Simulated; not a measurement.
# GaMn3N, a composed functional: a self-consistent calculation at fixed positions

Program: an electronic-structure code (development build), plane waves with its own PAW datasets. The cell is strained, with displaced atoms. It was generated, and needn't be a real material.

## Input

Lengths are in Å, energies in eV and positions fractional. Keys for the starting density, mixing and convergence are left out.

```yaml
crystal:
  lattice:
    - [3.860561, -0.045078, -0.033239]
    - [-0.045078, 3.901446, 0.009679]
    - [-0.033239, 0.009679, 3.780242]
  atoms:
    - { symbol: Ga, position: [0.992837, 0.000123, 0.023976] }
    - { symbol: Mn, position: [0.993335, 0.498014, 0.500673] }
    - { symbol: Mn, position: [0.493722, 0.98312, 0.482703] }
    - { symbol: Mn, position: [0.493806, 0.503082, 0.979471] }
    - { symbol: "N", position: [0.483627, 0.495659, 0.483217] }
kpoints:
  mp_grid: { grid: [3, 3, 3], shift: [0, 0, 0] }
magnetization:
  spin_polarized: false
scf:
  occupations: { method: fermi_dirac }
hamiltonian:
  pseudopotentials: { kind: paw }
  xc: { exchange: pbe, correlation: pbe, exx: { coeff: 0.316 } }
basis:
  ecutwfc: 420
```

## Result

The hybrid ran on the mesh above. Its free energy and density were then corrected to a 5×5×5 mesh, by adding the change that a PBE run showed between the two meshes.

- Free energy: -15855.3161 eV per cell, -3171.0632 eV per atom (its zero depends on the PAW datasets)
- Valence electrons: 63
- k-points at the start of the run: 14
- Spin: not polarised

Electrons near each atom are the smooth valence density's integral over a sphere (radii in Å: Ga 1.40, Mn 1.40, N 1.02). The spheres may overlap, only waves up to 11 Å⁻¹ are summed, and the values aren't ionic charges.

| Atom | Electrons |
|---|---|
| Ga 1 | 12.20 |
| Mn 2 | 15.18 |
| Mn 3 | 15.13 |
| Mn 4 | 15.26 |
| N 5 | 5.25 |

Long-wave Fourier components of the smooth valence density, as the integral over the cell of the density times exp(-iG·r), in electrons:

| h k l | d, Å | Re | Im |
|---|---|---|---|
| 0 1 0 | 3.901 | -5.54 | 1.26 |
| 1 0 0 | 3.859 | -5.42 | -0.37 |
| 0 0 1 | 3.780 | -5.53 | -1.64 |
| 1 -1 0 | 2.776 | 1.83 | 1.60 |
| 1 0 -1 | 2.724 | 1.69 | 1.43 |
| 0 1 1 | 2.721 | 1.93 | -4.02 |
| 1 1 0 | 2.712 | 1.83 | -1.01 |
| 0 1 -1 | 2.708 | 1.83 | 2.68 |
| 1 0 1 | 2.677 | 1.67 | -0.84 |
| 1 -1 -1 | 2.254 | 29.8 | -0.24 |
| 1 -1 1 | 2.221 | 29.6 | 0.85 |
| 1 1 -1 | 2.213 | 29.4 | 1.27 |
| 1 1 1 | 2.194 | 29.3 | 2.35 |
| 0 2 0 | 1.950 | 30.5 | 1.58 |

This state isn't known to be the ground state. Spin polarisation was switched off, and a magnetic state may lie much lower.
